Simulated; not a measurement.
# Bi4FeS7, revPBE +U: a self-consistent calculation at fixed positions

Program: an electronic-structure code (development build), plane waves with its own PAW datasets. The cell is strained, with displaced atoms. It was generated, and needn't be a real material.

## Input

Lengths are in Å, energies in eV and positions fractional. Keys for the starting density, mixing and convergence are left out.

```yaml
crystal:
  lattice:
    - [0.01917, 3.967525, 0.003628]
    - [6.381063, -1.952935, -0.02271]
    - [2.977825, 0.003715, -11.5064]
  atoms:
    - { symbol: Bi, position: [0.12981, 0.242656, 0.055746] }
    - { symbol: Bi, position: [0.891312, 0.752148, 0.928649] }
    - { symbol: Bi, position: [0.291765, 0.654871, 0.339989] }
    - { symbol: Bi, position: [0.703273, 0.375163, 0.671596] }
    - { symbol: Fe, position: [0.995404, 0.005107, 0.502522] }
    - { symbol: S, position: [0.966969, 0.93142, 0.308682] }
    - { symbol: S, position: [0.00864, 0.055995, 0.676736] }
    - { symbol: S, position: [0.252499, 0.508117, 0.841339] }
    - { symbol: S, position: [0.79135, 0.486281, 0.144944] }
    - { symbol: S, position: [0.343615, 0.701596, 0.548976] }
    - { symbol: S, position: [0.63109, 0.292836, 0.455404] }
    - { symbol: S, position: [0.507428, 0.021279, 0.999557] }
kpoints:
  mp_grid: { grid: [5, 3, 2], shift: [0.0, 0.5, 0.0] }
magnetization:
  spin_polarized: false
scf:
  occupations: { method: methfessel_paxton, width: 0.0467 }
  lower_state_search: "off"
hamiltonian:
  pseudopotentials: { kind: paw }
  xc: revpbe
  hubbard:
    projectors: all-electron-ortho-atomic
    sites: [{ species: Fe, l: d, u: 5.67, j: 0.6 }]
basis:
  ecutwfc: 420
```

## Result

- Free energy: -60445.7275 eV per cell, -5037.1440 eV per atom (its zero depends on the PAW datasets)
- Energy extrapolated to zero smearing: -60445.7275 eV per cell
- Valence electrons: 118
- k-points at the start of the run: 16
- Spin: not polarised

Electrons near each atom are the smooth valence density's integral over a sphere (radii in Å: Bi 1.40, Fe 1.40, S 1.32). The spheres may overlap, only waves up to 11 Å⁻¹ are summed, and the values aren't ionic charges.

| Atom | Electrons |
|---|---|
| Bi 1 | 12.71 |
| Bi 2 | 12.61 |
| Bi 3 | 12.71 |
| Bi 4 | 12.59 |
| Fe 5 | 15.34 |
| S 6 | 5.36 |
| S 7 | 5.35 |
| S 8 | 5.26 |
| S 9 | 5.22 |
| S 10 | 5.28 |
| S 11 | 5.22 |
| S 12 | 5.37 |

Eigenvalues of the Hubbard occupation matrices (for one spin):

- Fe 5 3d: 0.14 0.25 0.98 0.98 0.99

Long-wave Fourier components of the smooth valence density, as its integral over the cell times exp(-iG·r), in electrons:

| h k l | d, Å | Re | Im |
|---|---|---|---|
| 0 0 1 | 11.497 | -7.03 | 2.26 |
| 0 1 0 | 6.181 | 0.88 | 0.45 |
| 0 1 1 | 6.132 | -0.84 | -4.02 |
| 0 0 2 | 5.748 | 22.5 | 0.95 |
| 0 1 -1 | 4.946 | -14.0 | 0.02 |
| 0 1 2 | 4.870 | -8.35 | -2.78 |
| 0 0 3 | 3.832 | 12.4 | -0.27 |
| 1 0 0 | 3.788 | 21.4 | -0.41 |
| 1 -1 0 | 3.767 | 13.2 | -1.64 |
| 0 1 -2 | 3.760 | 43.9 | -2.42 |
| 0 1 3 | 3.705 | -29.9 | 2.11 |
| 1 0 1 | 3.682 | -11.5 | -0.31 |
| 1 -1 -1 | 3.667 | -7.92 | -3.85 |
| 1 0 -1 | 3.519 | 13.0 | -0.41 |

This state isn't known to be the ground state.
